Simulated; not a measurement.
# Cu5Zr, a composed functional: a self-consistent calculation at fixed positions

Program: an electronic-structure code (development build), plane waves with its own PAW datasets. The cell is strained, with displaced atoms. It was generated, and needn't be a real material.

## Input

Lengths are in Å, energies in eV and positions fractional. Keys for the starting density, mixing and convergence are left out.

```yaml
crystal:
  lattice:
    - [0.003118, 3.376524, 3.476354]
    - [3.578139, -0.018461, 3.497932]
    - [3.581052, 3.401016, -0.021374]
  atoms:
    - { symbol: Cu, position: [0.266129, 0.271325, 0.247416], spin: 1.0 }
    - { symbol: Cu, position: [0.600705, 0.59293, 0.717527], spin: -1.0 }
    - { symbol: Cu, position: [0.129799, 0.588446, 0.751068], spin: 1.0 }
    - { symbol: Cu, position: [0.677929, 0.600501, 0.097251], spin: -1.0 }
    - { symbol: Cu, position: [0.574442, 0.090908, 0.652456], spin: 1.0 }
    - { symbol: Zr, position: [0.959523, 0.028675, 0.018118], spin: 0.0 }
kpoints:
  mp_grid: { grid: [5, 5, 5], shift: [0, 0, 0] }
magnetization:
  spin_polarized: true
scf:
  occupations: { method: gaussian, width: 0.0889 }
hamiltonian:
  pseudopotentials: { kind: paw }
  xc: { exchange: pbe, correlation: pbe, exx: { coeff: 0.447 } }
basis:
  ecutwfc: 420
```

## Result

- Free energy: -37303.7350 eV per cell, -6217.2892 eV per atom (its zero depends on the PAW datasets)
- Energy extrapolated to zero smearing: -37303.7348 eV per cell
- Valence electrons: 107
- k-points at the start of the run: 63
- Spin: collinear, with every site's spin moment under 0.01 μB

Electrons near each atom are the smooth valence density's integral over a sphere (radii in Å: Cu 1.40, Zr 1.40). The spheres may overlap, only waves up to 11 Å⁻¹ are summed, and the values aren't ionic charges.

| Atom | Electrons |
|---|---|
| Cu 1 | 18.64 |
| Cu 2 | 19.18 |
| Cu 3 | 19.23 |
| Cu 4 | 19.30 |
| Cu 5 | 18.87 |
| Zr 6 | 9.87 |

Long-wave Fourier components of the smooth valence density, as its integral over the cell times exp(-iG·r), in electrons:

| h k l | d, Å | Re | Im |
|---|---|---|---|
| 0 0 1 | 4.048 | 8.76 | 19.1 |
| 0 1 0 | 4.043 | -21.5 | 0.80 |
| 1 1 1 | 4.014 | -9.25 | -5.17 |
| 1 0 0 | 4.009 | -17.9 | 5.48 |
| 0 1 1 | 3.578 | -29.0 | 2.54 |
| 1 1 0 | 3.498 | -16.8 | 2.87 |
| 1 0 1 | 3.398 | 0.68 | -1.27 |
| 1 2 1 | 2.501 | 18.0 | -15.2 |
| 1 0 -1 | 2.501 | 17.8 | 12.5 |
| 1 1 2 | 2.466 | 10.7 | -6.56 |
| 1 -1 0 | 2.462 | 16.1 | -2.56 |
| 0 1 -1 | 2.453 | 8.24 | 13.6 |
| 2 1 1 | 2.422 | 15.5 | 9.29 |
| 0 1 2 | 2.146 | 20.3 | 6.14 |

This state isn't known to be the ground state.
